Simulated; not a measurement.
# Br4Se4Tl2, r2SCAN with spin-orbit coupling: a self-consistent calculation at fixed positions

Program: an electronic-structure code (development build), plane waves with its own PAW datasets. The cell is a known structure type with other elements put in, at an estimated volume. It was generated, and needn't be a real material.

## Input

Lengths are in Å, energies in eV and positions fractional. Keys for the starting density, mixing and convergence are left out.

```yaml
crystal:
  lattice:
    - [6.822662, 0.0, 0.0]
    - [-3.406689, 6.143307, 0.0]
    - [-2.840236, 1.920606, 7.007658]
  atoms:
    - { symbol: Br, position: [0.5747, 0.3522, 0.2157] }
    - { symbol: Br, position: [0.4253, 0.6478, 0.7843] }
    - { symbol: Se, position: [0.9165, 0.1049, 0.6679] }
    - { symbol: Se, position: [0.0835, 0.8951, 0.3321] }
    - { symbol: Br, position: [0.1603, 0.5113, 0.2164] }
    - { symbol: Br, position: [0.8397, 0.4887, 0.7836] }
    - { symbol: Se, position: [0.2673, 0.0465, 0.8542] }
    - { symbol: Se, position: [0.7327, 0.9535, 0.1458] }
    - { symbol: Tl, position: [0.129, 0.2601, 0.9997] }
    - { symbol: Tl, position: [0.871, 0.7399, 0.0003] }
kpoints:
  mp_grid: { grid: [3, 3, 3], shift: [0.5, 0.0, 0.5] }
magnetization:
  noncollinear: true
  spin_orbit: true
scf:
  occupations: { method: fermi_dirac, width: 0.0133 }
hamiltonian:
  pseudopotentials: { kind: paw_fr }
  xc: r2scan
basis:
  ecutwfc: 500
```

## Result

- Free energy: -55906.7763 eV per cell, -5590.6776 eV per atom (its zero depends on the PAW datasets)
- Energy extrapolated to zero smearing: -55906.7742 eV per cell
- Valence electrons: 118
- k-points at the start of the run: 14
- Spin: spinor wavefunctions, with every site's spin moment under 0.01 μB

Electrons near each atom are the smooth valence density's integral over a sphere (radii in Å: Br 1.40, Se 1.40, Tl 1.40). The spheres may overlap, only waves up to 11 Å⁻¹ are summed, and the values aren't ionic charges.

| Atom | Electrons |
|---|---|
| Br 1 | 6.09 |
| Br 2 | 6.09 |
| Se 3 | 14.83 |
| Se 4 | 14.83 |
| Br 5 | 6.08 |
| Br 6 | 6.08 |
| Se 7 | 14.85 |
| Se 8 | 14.85 |
| Tl 9 | 11.24 |
| Tl 10 | 11.24 |

Long-wave Fourier components of the smooth valence density, as its integral over the cell times exp(-iG·r), in electrons:

| h k l | d, Å | Re | Im |
|---|---|---|---|
| 0 0 1 | 7.008 | 30.9 | 0.00 |
| 0 1 0 | 5.925 | 30.3 | 0.00 |
| 1 0 0 | 5.825 | 32.1 | 0.00 |
| 1 -1 -1 | 5.604 | 13.7 | 0.00 |
| 1 -1 0 | 5.360 | 25.1 | 0.00 |
| 0 1 1 | 5.262 | 14.1 | 0.00 |
| 1 0 -1 | 5.048 | -6.17 | 0.00 |
| 1 0 1 | 4.068 | 4.76 | 0.00 |
| 0 1 -1 | 4.030 | -12.1 | 0.00 |
| 1 -1 -2 | 3.790 | -33.3 | 0.00 |
| 1 -1 1 | 3.569 | 6.53 | 0.00 |
| 1 1 0 | 3.511 | 5.35 | 0.00 |
| 1 -2 -1 | 3.505 | 3.09 | 0.00 |
| 0 0 2 | 3.504 | -15.8 | 0.00 |

A later search on this cell and these settings reached a lower state, so the state above isn't the ground state.
